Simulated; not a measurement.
# As4Ti4, PBE0: a self-consistent calculation at fixed positions

Program: an electronic-structure code (development build), plane waves with its own PAW datasets. The cell is strained, with displaced atoms. It was generated, and needn't be a real material.

## Input

Lengths are in Å, energies in eV and positions fractional. Keys for the starting density, mixing and convergence are left out.

```yaml
crystal:
  lattice:
    - [1.809321, 3.237496, -0.067218]
    - [-1.773938, 3.217068, 0.075394]
    - [-0.480582, 0.015906, 12.443574]
  atoms:
    - { symbol: As, position: [0.005018, 0.996534, 0.995284] }
    - { symbol: As, position: [0.998792, 0.014643, 0.504212] }
    - { symbol: As, position: [0.321451, 0.37645, 0.748087] }
    - { symbol: As, position: [0.623161, 0.67986, 0.250895] }
    - { symbol: Ti, position: [0.317706, 0.363975, 0.121204] }
    - { symbol: Ti, position: [0.648644, 0.668365, 0.624404] }
    - { symbol: Ti, position: [0.299002, 0.332868, 0.372086] }
    - { symbol: Ti, position: [0.683344, 0.638332, 0.872099] }
kpoints:
  mp_grid: { grid: [4, 4, 1], shift: [0, 0, 0] }
magnetization:
  spin_polarized: false
scf:
  occupations: { method: fermi_dirac }
hamiltonian:
  pseudopotentials: { kind: paw }
  xc: pbe0
basis:
  ecutwfc: 420
```

## Result

The hybrid ran on the mesh above. Its free energy and density were then corrected to a 6×6×2 mesh, by adding the change that a PBE run showed between the two meshes.

- Free energy: -29432.6917 eV per cell, -3679.0865 eV per atom (its zero depends on the PAW datasets)
- Valence electrons: 108
- k-points at the start of the run: 10
- Spin: not polarised

Electrons near each atom are the smooth valence density's integral over a sphere (radii in Å: As 1.40, Ti 1.40). The spheres may overlap, only waves up to 11 Å⁻¹ are summed, and the values aren't ionic charges.

| Atom | Electrons |
|---|---|
| As 1 | 14.41 |
| As 2 | 14.37 |
| As 3 | 14.38 |
| As 4 | 14.36 |
| Ti 5 | 10.83 |
| Ti 6 | 10.91 |
| Ti 7 | 10.82 |
| Ti 8 | 10.89 |

Long-wave Fourier components of the smooth valence density, as its integral over the cell times exp(-iG·r), in electrons:

| h k l | d, Å | Re | Im |
|---|---|---|---|
| 0 0 1 | 12.415 | -0.10 | 0.98 |
| 0 0 2 | 6.207 | -0.28 | -0.09 |
| 0 0 3 | 4.138 | 1.02 | 1.68 |
| 1 1 0 | 3.227 | -0.48 | -2.29 |
| 1 0 0 | 3.142 | -3.98 | -3.45 |
| 1 1 1 | 3.126 | 0.01 | 3.95 |
| 1 1 -1 | 3.121 | 2.56 | 0.06 |
| 0 1 0 | 3.112 | -8.18 | 1.50 |
| 0 0 4 | 3.104 | 11.8 | -1.54 |
| 1 0 -1 | 3.096 | 2.83 | -1.77 |
| 0 1 1 | 3.070 | -2.08 | -1.43 |
| 1 0 1 | 2.999 | -1.71 | 2.03 |
| 0 1 -1 | 2.970 | -1.11 | 3.29 |
| 1 0 -2 | 2.883 | 31.7 | -0.70 |

This state isn't known to be the ground state.
